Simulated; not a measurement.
# H5Cl2Cs3, a composed functional: a self-consistent calculation at fixed positions

Program: an electronic-structure code (development build), plane waves with its own PAW datasets. The cell is a stack of two films. It was generated, and needn't be a real material.

## Input

Lengths are in Å, energies in eV and positions fractional. Keys for the starting density, mixing and convergence are left out.

```yaml
crystal:
  lattice:
    - [4.83386, -0.168024, 0.108801]
    - [-0.140639, 4.260804, -0.044516]
    - [0.2951, -0.144249, 13.319542]
  atoms:
    - { symbol: H, position: [0.504869, 0.667043, 0.074602] }
    - { symbol: H, position: [0.002607, 0.155, 0.222994] }
    - { symbol: Cl, position: [0.991444, 0.645972, 0.078329] }
    - { symbol: Cl, position: [0.486265, 0.143337, 0.230774] }
    - { symbol: Cs, position: [0.560255, 0.467382, 0.428484] }
    - { symbol: Cs, position: [0.060734, 0.938862, 0.64567] }
    - { symbol: Cs, position: [0.552908, 0.442637, 0.866663] }
    - { symbol: H, position: [0.049709, 0.976541, 0.433658] }
    - { symbol: H, position: [0.550837, 0.464207, 0.645852] }
    - { symbol: H, position: [0.04384, 0.975401, 0.870489] }
kpoints:
  mp_grid: { grid: [4, 4, 2], shift: [0.0, 0.5, 0.5] }
magnetization:
  spin_polarized: false
scf:
  occupations: { method: fermi_dirac }
  lower_state_search: "off"
hamiltonian:
  pseudopotentials: { kind: paw }
  xc: { exchange: { pbe: 0.59, rpbe: 0.41 }, correlation: lda }
basis:
  ecutwfc: 420
```

## Result

- Free energy: -19492.9395 eV per cell, -1949.2940 eV per atom (its zero depends on the PAW datasets)
- Energy extrapolated to zero smearing: -19492.8579 eV per cell
- Valence electrons: 46
- k-points at the start of the run: 16
- Spin: not polarised

Electrons near each atom are the smooth valence density's integral over a sphere (radii in Å: H 0.66, Cl 1.28, Cs 1.40). The spheres may overlap, only waves up to 11 Å⁻¹ are summed, and the values aren't ionic charges.

| Atom | Electrons |
|---|---|
| H 1 | 0.43 |
| H 2 | 0.39 |
| Cl 3 | 5.99 |
| Cl 4 | 6.07 |
| Cs 5 | 6.72 |
| Cs 6 | 6.71 |
| Cs 7 | 6.70 |
| H 8 | 0.59 |
| H 9 | 0.64 |
| H 10 | 0.59 |

Long-wave Fourier components of the smooth valence density, as its integral over the cell times exp(-iG·r), in electrons:

| h k l | d, Å | Re | Im |
|---|---|---|---|
| 0 0 1 | 13.308 | -0.02 | -1.07 |
| 0 0 2 | 6.654 | -0.70 | -1.27 |
| 1 0 0 | 4.822 | -4.42 | 1.39 |
| 1 0 1 | 4.598 | 2.64 | 4.94 |
| 1 0 -1 | 4.472 | 1.41 | -3.48 |
| 0 0 3 | 4.436 | -2.19 | -0.34 |
| 0 1 0 | 4.253 | -3.92 | -0.76 |
| 0 1 -1 | 4.073 | -0.86 | 2.27 |
| 0 1 1 | 4.029 | -6.18 | 2.00 |
| 1 0 2 | 3.988 | 0.20 | -10.1 |
| 1 0 -2 | 3.826 | 7.09 | 12.8 |
| 0 1 -2 | 3.615 | -12.4 | 11.9 |
| 0 1 2 | 3.553 | -1.43 | -0.91 |
| 1 0 3 | 3.338 | 7.86 | -6.49 |

This state isn't known to be the ground state.
